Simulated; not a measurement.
# CaO3Ge, PBE: a self-consistent calculation at fixed positions

Program: an electronic-structure code (development build), plane waves with its own PAW datasets. The cell is a known structure type with other elements put in, then strained and with its atoms displaced. It was generated, and needn't be a real material.

## Input

Lengths are in Å, energies in eV and positions fractional. Keys for the starting density, mixing and convergence are left out.

```yaml
crystal:
  lattice:
    - [3.588397, 0.068143, 0.001151]
    - [0.068143, 3.681161, 0.045777]
    - [0.001151, 0.045777, 3.663666]
  atoms:
    - { symbol: Ca, position: [0.500061, 0.515157, 0.523036] }
    - { symbol: O, position: [0.515318, 0.004137, 0.99798] }
    - { symbol: O, position: [0.945304, 0.50111, 0.03356] }
    - { symbol: O, position: [0.965719, 0.928571, 0.496534] }
    - { symbol: Ge, position: [0.026179, 0.014873, 0.01932] }
kpoints:
  mp_grid: { grid: [5, 5, 5], shift: [0.5, 0.5, 0.5] }
magnetization:
  spin_polarized: false
scf:
  occupations: { method: fermi_dirac }
  lower_state_search: "off"
hamiltonian:
  pseudopotentials: { kind: paw }
  xc: pbe
basis:
  ecutwfc: 420
```

## Result

- Free energy: -7816.4079 eV per cell, -1563.2816 eV per atom (its zero depends on the PAW datasets)
- Energy extrapolated to zero smearing: -7816.4079 eV per cell
- Valence electrons: 42
- k-points at the start of the run: 63
- Spin: not polarised

Electrons near each atom are the smooth valence density's integral over a sphere (radii in Å: Ca 1.40, O 0.95, Ge 1.40). The spheres may overlap, only waves up to 11 Å⁻¹ are summed, and the values aren't ionic charges.

| Atom | Electrons |
|---|---|
| Ca 1 | 8.69 |
| O 2 | 5.91 |
| O 3 | 5.85 |
| O 4 | 5.87 |
| Ge 5 | 15.23 |

Long-wave Fourier components of the smooth valence density, as the integral over the cell of the density times exp(-iG·r), in electrons:

| h k l | d, Å | Re | Im |
|---|---|---|---|
| 0 1 0 | 3.678 | 8.40 | 1.74 |
| 0 0 1 | 3.663 | 8.79 | -1.42 |
| 1 0 0 | 3.587 | 8.34 | 1.53 |
| 0 1 1 | 2.628 | 9.86 | -4.16 |
| 1 1 0 | 2.617 | 8.71 | -1.10 |
| 0 1 -1 | 2.564 | 9.93 | -2.22 |
| 1 0 -1 | 2.563 | 8.90 | 2.10 |
| 1 0 1 | 2.562 | 9.15 | -3.28 |
| 1 -1 0 | 2.521 | 9.45 | -2.19 |
| 1 1 1 | 2.148 | -6.00 | -4.17 |
| 1 1 -1 | 2.112 | -5.05 | -4.52 |
| 1 -1 -1 | 2.094 | -5.32 | -1.17 |
| 1 -1 1 | 2.060 | -5.84 | -0.85 |
| 0 2 0 | 1.839 | 16.9 | 0.07 |

This state isn't known to be the ground state.
